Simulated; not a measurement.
# YCd3, BLYP: a self-consistent calculation at fixed positions

Program: an electronic-structure code (development build), plane waves with its own PAW datasets. The cell is a known structure type with other elements put in, at an estimated volume. It was generated, and needn't be a real material.

## Input

Lengths are in Å, energies in eV and positions fractional. Keys for the starting density, mixing and convergence are left out.

```yaml
crystal:
  lattice:
    - [4.483724, 0.0, 0.0]
    - [0.0, 4.483724, 0.0]
    - [0.0, 0.0, 4.483724]
  atoms:
    - { symbol: "Y", position: [0.0, 0.0, 0.0] }
    - { symbol: Cd, position: [0.0, 0.5, 0.5] }
    - { symbol: Cd, position: [0.5, 0.0, 0.5] }
    - { symbol: Cd, position: [0.5, 0.5, 0.0] }
kpoints:
  mp_grid: { grid: [4, 4, 4], shift: [0.5, 0.5, 0.5] }
magnetization:
  spin_polarized: false
scf:
  occupations: { method: fermi_dirac, width: 0.03 }
  lower_state_search: "off"
hamiltonian:
  pseudopotentials: { kind: paw }
  xc: blyp
basis:
  ecutwfc: 420
```

## Result

- Free energy: -28672.1227 eV per cell, -7168.0307 eV per atom (its zero depends on the PAW datasets)
- Energy extrapolated to zero smearing: -28672.1098 eV per cell
- Valence electrons: 71
- k-points at the start of the run: 4
- Spin: not polarised

Electrons near each atom are the smooth valence density's integral over a sphere (radii in Å: Y 1.40, Cd 1.40). The spheres may overlap, only waves up to 11 Å⁻¹ are summed, and the values aren't ionic charges.

| Atom | Electrons |
|---|---|
| Y 1 | 8.90 |
| Cd 2 | 18.85 |
| Cd 3 | 18.85 |
| Cd 4 | 18.85 |

Long-wave Fourier components of the smooth valence density, as the integral over the cell of the density times exp(-iG·r), in electrons:

| h k l | d, Å | Re | Im |
|---|---|---|---|
| 0 0 1 | 4.484 | -8.98 | 0.00 |
| 0 1 0 | 4.484 | -8.98 | 0.00 |
| 1 0 0 | 4.484 | -8.98 | 0.00 |
| 0 1 1 | 3.171 | -8.45 | 0.00 |
| 0 1 -1 | 3.171 | -8.45 | 0.00 |
| 1 0 1 | 3.171 | -8.45 | 0.00 |
| 1 0 -1 | 3.171 | -8.45 | 0.00 |
| 1 1 0 | 3.171 | -8.45 | 0.00 |
| 1 -1 0 | 3.171 | -8.45 | 0.00 |
| 1 1 1 | 2.589 | 40.4 | 0.00 |
| 1 1 -1 | 2.589 | 40.4 | 0.00 |
| 1 -1 1 | 2.589 | 40.4 | 0.00 |
| 1 -1 -1 | 2.589 | 40.4 | 0.00 |
| 0 0 2 | 2.242 | 35.0 | 0.00 |

This state isn't known to be the ground state.
